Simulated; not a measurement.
# Fe6Ga6Sc, PBE: a self-consistent calculation at fixed positions

Program: an electronic-structure code (development build), plane waves with its own PAW datasets. The cell is strained, with displaced atoms. It was generated, and needn't be a real material.

## Input

Lengths are in Å, energies in eV and positions fractional. Keys for the starting density, mixing and convergence are left out.

```yaml
crystal:
  lattice:
    - [-0.015743, 0.028822, 5.046556]
    - [4.228733, -4.305461, 2.485249]
    - [4.209198, 4.270929, -2.511747]
  atoms:
    - { symbol: Fe, position: [0.509781, 0.750128, 0.756186] }
    - { symbol: Fe, position: [0.498598, 0.248421, 0.24527] }
    - { symbol: Ga, position: [0.346421, 0.165046, 0.837651] }
    - { symbol: Ga, position: [0.65416, 0.831012, 0.150736] }
    - { symbol: Ga, position: [0.999977, 0.335513, 0.340437] }
    - { symbol: Ga, position: [0.995576, 0.662425, 0.662949] }
    - { symbol: Sc, position: [0.98768, 0.004876, 0.993959] }
    - { symbol: Ga, position: [0.343047, 0.65791, 0.347806] }
    - { symbol: Ga, position: [0.656274, 0.35312, 0.662831] }
    - { symbol: Fe, position: [0.510058, 0.99988, 0.501018] }
    - { symbol: Fe, position: [0.004097, 0.001539, 0.495792] }
    - { symbol: Fe, position: [0.514351, 0.501393, 0.005304] }
    - { symbol: Fe, position: [0.010734, 0.488154, 0.003095] }
kpoints:
  mp_grid: { grid: [4, 3, 3], shift: [0.0, 0.5, 0.5] }
magnetization:
  spin_polarized: false
scf:
  occupations: { method: fermi_dirac }
  lower_state_search: "off"
hamiltonian:
  pseudopotentials: { kind: paw }
  xc: pbe
basis:
  ecutwfc: 420
```

## Result

- Free energy: -51718.5458 eV per cell, -3978.3497 eV per atom (its zero depends on the PAW datasets)
- Energy extrapolated to zero smearing: -51718.1444 eV per cell
- Valence electrons: 185
- k-points at the start of the run: 19
- Spin: not polarised

Electrons near each atom are the smooth valence density's integral over a sphere (radii in Å: Fe 1.40, Ga 1.40, Sc 1.40). The spheres may overlap, only waves up to 11 Å⁻¹ are summed, and the values aren't ionic charges.

| Atom | Electrons |
|---|---|
| Fe 1 | 16.09 |
| Fe 2 | 16.04 |
| Ga 3 | 12.34 |
| Ga 4 | 12.34 |
| Ga 5 | 12.22 |
| Ga 6 | 12.18 |
| Sc 7 | 9.45 |
| Ga 8 | 12.28 |
| Ga 9 | 12.31 |
| Fe 10 | 15.95 |
| Fe 11 | 15.91 |
| Fe 12 | 16.02 |
| Fe 13 | 16.00 |

Long-wave Fourier components of the smooth valence density, as its integral over the cell times exp(-iG·r), in electrons:

| h k l | d, Å | Re | Im |
|---|---|---|---|
| 0 1 0 | 6.049 | -4.37 | -0.84 |
| 0 0 1 | 6.000 | -1.92 | 0.32 |
| 1 0 0 | 4.375 | -21.5 | 2.48 |
| 1 0 -1 | 4.343 | -2.92 | 1.71 |
| 1 1 -1 | 4.331 | -20.1 | 0.30 |
| 1 1 0 | 4.319 | -4.29 | -1.82 |
| 0 1 -1 | 4.302 | -14.8 | -0.92 |
| 0 1 1 | 4.219 | -39.6 | -0.63 |
| 1 -1 0 | 3.078 | -0.85 | 1.53 |
| 1 0 1 | 3.057 | -5.59 | 0.83 |
| 1 -1 -1 | 3.051 | 1.04 | 0.11 |
| 1 2 -1 | 3.040 | -0.16 | 1.81 |
| 1 1 -2 | 3.035 | -2.40 | -2.69 |
| 0 2 0 | 3.025 | 5.39 | 0.79 |

This state isn't known to be the ground state.
